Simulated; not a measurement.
# Cl2Au3Cs, a composed functional: a self-consistent calculation at fixed positions

Program: an electronic-structure code (development build), plane waves with its own PAW datasets. The cell is a known structure type with other elements put in, then strained and with its atoms displaced. It was generated, and needn't be a real material.

## Input

Lengths are in Å, energies in eV and positions fractional. Keys for the starting density, mixing and convergence are left out.

```yaml
crystal:
  lattice:
    - [6.402855, 0.010574, -0.005905]
    - [-3.19227, 5.54103, -0.003295]
    - [-0.004845, -0.005918, 5.242986]
  atoms:
    - { symbol: Cl, position: [0.680385, 0.330281, 0.299763] }
    - { symbol: Cl, position: [0.348925, 0.671386, 0.721255] }
    - { symbol: Au, position: [0.489207, 0.993032, 0.01264] }
    - { symbol: Au, position: [0.007413, 0.506417, 0.008827] }
    - { symbol: Au, position: [0.494137, 0.48402, 0.983955] }
    - { symbol: Cs, position: [0.017375, 0.015509, 0.508362] }
kpoints:
  mp_grid: { grid: [2, 2, 2], shift: [0, 0, 0] }
magnetization:
  spin_polarized: false
scf:
  occupations: { method: gaussian, width: 0.0258 }
hamiltonian:
  pseudopotentials: { kind: paw }
  xc: { exchange: pbesol, correlation: pbesol, exx: { coeff: 0.07 } }
basis:
  ecutwfc: 420
```

## Result

The hybrid ran on the mesh above. Its free energy and density were then corrected to a 3×3×4 mesh, by adding the change that a PBEsol run showed between the two meshes.

- Free energy: -46771.6347 eV per cell, -7795.2725 eV per atom (its zero depends on the PAW datasets)
- Valence electrons: 80
- k-points at the start of the run: 8
- Spin: not polarised

Electrons near each atom are the smooth valence density's integral over a sphere (radii in Å: Cl 1.28, Au 1.40, Cs 1.40). The spheres may overlap, only waves up to 11 Å⁻¹ are summed, and the values aren't ionic charges.

| Atom | Electrons |
|---|---|
| Cl 1 | 6.29 |
| Cl 2 | 6.37 |
| Au 3 | 17.82 |
| Au 4 | 17.80 |
| Au 5 | 17.83 |
| Cs 6 | 6.67 |

Long-wave Fourier components of the smooth valence density, as its integral over the cell times exp(-iG·r), in electrons:

| h k l | d, Å | Re | Im |
|---|---|---|---|
| 1 0 0 | 5.553 | -15.9 | -2.65 |
| 0 1 0 | 5.546 | -15.5 | -0.88 |
| 1 -1 0 | 5.537 | -16.0 | -0.97 |
| 0 0 1 | 5.243 | 39.3 | -0.05 |
| 1 0 -1 | 3.817 | -24.4 | -0.65 |
| 0 1 -1 | 3.814 | -9.83 | 2.22 |
| 1 -1 -1 | 3.808 | -9.85 | -4.81 |
| 1 0 1 | 3.807 | -9.75 | -3.88 |
| 1 -1 1 | 3.806 | -24.3 | 3.35 |
| 0 1 1 | 3.806 | -24.3 | -0.84 |
| 1 1 0 | 3.207 | -1.63 | -0.04 |
| 2 -1 0 | 3.201 | -1.76 | 0.35 |
| 1 -2 0 | 3.197 | -1.44 | 2.35 |
| 2 0 0 | 2.777 | 32.1 | 1.27 |

This state isn't known to be the ground state.
